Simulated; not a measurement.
# Tb3Li3Sb3, r2SCAN +U: a self-consistent calculation at fixed positions

Program: an electronic-structure code (development build), plane waves with its own PAW datasets. The cell is a known structure type with other elements put in, then strained and with its atoms displaced. It was generated, and needn't be a real material.

## Input

Lengths are in Å, energies in eV and positions fractional. Keys for the starting density, mixing and convergence are left out.

```yaml
crystal:
  lattice:
    - [2.465873, 4.175506, 0.110833]
    - [-2.409053, 4.142701, 0.100589]
    - [0.022822, 0.271942, 10.734735]
  atoms:
    - { symbol: Tb, position: [0.03953, 0.9638, 0.331677] }
    - { symbol: Tb, position: [0.999676, 0.018628, 0.649046] }
    - { symbol: Tb, position: [0.015382, 0.992367, 0.997835] }
    - { symbol: Li, position: [0.657107, 0.661359, 0.208418] }
    - { symbol: Li, position: [0.616121, 0.706005, 0.803007] }
    - { symbol: Li, position: [0.337637, 0.354378, 0.507401] }
    - { symbol: Sb, position: [0.348516, 0.335253, 0.142413] }
    - { symbol: Sb, position: [0.338051, 0.334117, 0.840985] }
    - { symbol: Sb, position: [0.637464, 0.686598, 0.503766] }
kpoints:
  mp_grid: { grid: [4, 4, 2], shift: [0.0, 0.0, 0.5] }
magnetization:
  spin_polarized: false
scf:
  occupations: { method: fermi_dirac }
hamiltonian:
  pseudopotentials: { kind: paw }
  xc: r2scan
  hubbard:
    projectors: all-electron-ortho-atomic
    sites: [{ species: Tb, l: f, u_eff: 4.96 }]
basis:
  ecutwfc: 500
```

## Result

- Free energy: -49971.5659 eV per cell, -5552.3962 eV per atom (its zero depends on the PAW datasets)
- Energy extrapolated to zero smearing: -49971.4006 eV per cell
- Valence electrons: 111
- k-points at the start of the run: 16
- Spin: not polarised

Electrons near each atom are the smooth valence density's integral over a sphere (radii in Å: Tb 1.40, Li 1.40, Sb 1.40). The spheres may overlap, only waves up to 11 Å⁻¹ are summed, and the values aren't ionic charges.

| Atom | Electrons |
|---|---|
| Tb 1 | 16.70 |
| Tb 2 | 16.71 |
| Tb 3 | 16.70 |
| Li 4 | 2.71 |
| Li 5 | 2.75 |
| Li 6 | 2.79 |
| Sb 7 | 13.22 |
| Sb 8 | 13.21 |
| Sb 9 | 13.26 |

Eigenvalues of the Hubbard occupation matrices (for one spin):

- Tb 1 4f: 0.01 0.01 0.10 1.00 1.00 1.00 1.00
- Tb 2 4f: 0.01 0.01 0.09 1.00 1.00 1.00 1.00
- Tb 3 4f: 0.02 0.02 0.06 1.00 1.00 1.00 1.00

Long-wave Fourier components of the smooth valence density, as its integral over the cell times exp(-iG·r), in electrons:

| h k l | d, Å | Re | Im |
|---|---|---|---|
| 0 0 1 | 10.724 | -0.30 | 0.34 |
| 0 0 2 | 5.362 | 5.87 | -2.49 |
| 1 0 0 | 4.229 | 18.4 | -13.7 |
| 0 1 0 | 4.180 | 23.2 | -4.55 |
| 1 1 0 | 4.155 | 24.9 | 5.61 |
| 1 0 1 | 3.974 | -2.49 | -16.6 |
| 1 1 1 | 3.942 | -0.72 | 16.5 |
| 0 1 1 | 3.925 | 1.91 | -18.3 |
| 1 0 -1 | 3.896 | 1.13 | -14.8 |
| 0 1 -1 | 3.866 | -6.50 | -17.4 |
| 1 1 -1 | 3.810 | -2.29 | 19.8 |
| 0 0 3 | 3.575 | 3.32 | 3.46 |
| 1 0 2 | 3.369 | 3.28 | 8.58 |
| 1 1 2 | 3.368 | 1.15 | -10.6 |

This state isn't known to be the ground state.
